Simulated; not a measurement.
# OH2, a composed functional: a self-consistent calculation at fixed positions

Program: an electronic-structure code (development build), plane waves with its own PAW datasets. The system is an isolated atom, molecule or cluster in a periodic box.

## Input

Lengths are in Å, energies in eV and positions fractional. Keys for the starting density, mixing and convergence are left out.

```yaml
crystal:
  lattice:
    - [8.690746, 0.0, 0.0]
    - [0.0, 7.672415, 0.0]
    - [0.0, 0.0, 7.715539]
  atoms:
    - { symbol: O, position: [0.521364309, 0.536157309, 0.538749836] }
    - { symbol: H, position: [0.409492309, 0.475582975, 0.519185494] }
    - { symbol: H, position: [0.590507691, 0.463842691, 0.461250164] }
kpoints:
  mp_grid: { grid: [1, 1, 1], shift: [0.0, 0.0, 0.0] }
magnetization:
  spin_polarized: false
scf:
  occupations: { method: fixed }
  lower_state_search: "off"
hamiltonian:
  pseudopotentials: { kind: paw }
  xc: { exchange: r2scan, correlation: pbe }
basis:
  ecutwfc: 500
```

## Result

- Free energy: -600.1567 eV per cell, -200.0522 eV per atom (its zero depends on the PAW datasets)
- Valence electrons: 8
- k-points at the start of the run: 1
- Spin: not polarised

Electrons near each atom are the smooth valence density's integral over a sphere (radii in Å: O 0.95, H 0.66). The spheres may overlap, only waves up to 11 Å⁻¹ are summed, and the values aren't ionic charges.

| Atom | Electrons |
|---|---|
| O 1 | 5.84 |
| H 2 | 0.80 |
| H 3 | 0.95 |

Long-wave Fourier components of the smooth valence density, as its integral over the cell times exp(-iG·r), in electrons:

| h k l | d, Å | Re | Im |
|---|---|---|---|
| 1 0 0 | 8.691 | -7.41 | 0.84 |
| 0 0 1 | 7.715 | -7.31 | 1.42 |
| 0 1 0 | 7.672 | -7.33 | 1.15 |
| 1 0 1 | 5.770 | 6.67 | -2.11 |
| 1 0 -1 | 5.770 | 6.87 | 0.59 |
| 1 1 0 | 5.752 | 6.64 | -1.89 |
| 1 -1 0 | 5.752 | 6.94 | 0.35 |
| 0 1 1 | 5.440 | 6.41 | -2.36 |
| 0 1 -1 | 5.440 | 7.01 | 0.25 |
| 1 1 1 | 4.611 | -5.71 | 2.91 |
| 1 1 -1 | 4.611 | -6.46 | 0.53 |
| 1 -1 1 | 4.611 | -6.55 | 0.97 |
| 1 -1 -1 | 4.611 | -6.16 | -1.64 |
| 2 0 0 | 4.345 | 5.90 | -1.46 |

This state isn't known to be the ground state.
